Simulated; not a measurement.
# Sn2Nb6, ωPBEh: a self-consistent calculation at fixed positions

Program: an electronic-structure code (development build), plane waves with its own PAW datasets. The cell is strained, with displaced atoms. It was generated, and needn't be a real material.

## Input

Lengths are in Å, energies in eV and positions fractional. Keys for the starting density, mixing and convergence are left out.

```yaml
crystal:
  lattice:
    - [5.247779, -0.024415, 0.022322]
    - [-0.024415, 5.356905, 0.058355]
    - [0.022322, 0.058355, 5.282227]
  atoms:
    - { symbol: Sn, position: [0.990634, 0.02014, 0.994849] }
    - { symbol: Sn, position: [0.489423, 0.497222, 0.516276] }
    - { symbol: Nb, position: [0.258243, 0.007945, 0.50729] }
    - { symbol: Nb, position: [0.501571, 0.761177, 0.003903] }
    - { symbol: Nb, position: [0.737905, 0.004537, 0.500579] }
    - { symbol: Nb, position: [0.510113, 0.253986, 0.983754] }
    - { symbol: Nb, position: [0.005035, 0.491962, 0.754187] }
    - { symbol: Nb, position: [0.984127, 0.499728, 0.254507] }
kpoints:
  mp_grid: { grid: [2, 2, 2], shift: [0, 0, 0] }
magnetization:
  spin_polarized: false
scf:
  occupations: { method: fermi_dirac }
hamiltonian:
  pseudopotentials: { kind: paw }
  xc: wpbeh
basis:
  ecutwfc: 420
```

## Result

The hybrid ran on the mesh above. Its free energy and density were then corrected to a 4×4×4 mesh, by adding the change that a PBE run showed between the two meshes.

- Free energy: -39369.2063 eV per cell, -4921.1508 eV per atom (its zero depends on the PAW datasets)
- Valence electrons: 106
- k-points at the start of the run: 8
- Spin: not polarised

Electrons near each atom are the smooth valence density's integral over a sphere (radii in Å: Sn 1.40, Nb 1.40). The spheres may overlap, only waves up to 11 Å⁻¹ are summed, and the values aren't ionic charges.

| Atom | Electrons |
|---|---|
| Sn 1 | 12.60 |
| Sn 2 | 12.62 |
| Nb 3 | 11.41 |
| Nb 4 | 11.36 |
| Nb 5 | 11.43 |
| Nb 6 | 11.43 |
| Nb 7 | 11.43 |
| Nb 8 | 11.37 |

Long-wave Fourier components of the smooth valence density, as its integral over the cell times exp(-iG·r), in electrons:

| h k l | d, Å | Re | Im |
|---|---|---|---|
| 0 1 0 | 5.356 | 0.36 | -3.06 |
| 0 0 1 | 5.281 | -0.01 | 2.88 |
| 1 0 0 | 5.247 | -1.38 | 1.37 |
| 0 1 1 | 3.803 | 4.38 | -0.68 |
| 1 -1 0 | 3.766 | 0.63 | 2.10 |
| 1 0 1 | 3.739 | 5.03 | 0.51 |
| 1 1 0 | 3.731 | 1.30 | -0.83 |
| 0 1 -1 | 3.720 | 1.26 | -0.09 |
| 1 0 -1 | 3.706 | 2.12 | 3.11 |
| 1 -1 -1 | 3.080 | 0.15 | 0.14 |
| 1 1 1 | 3.078 | -0.04 | -0.20 |
| 1 -1 1 | 3.053 | -0.18 | 2.30 |
| 1 1 -1 | 3.017 | 2.35 | -2.42 |
| 0 2 0 | 2.678 | 26.3 | -0.76 |

This state isn't known to be the ground state.
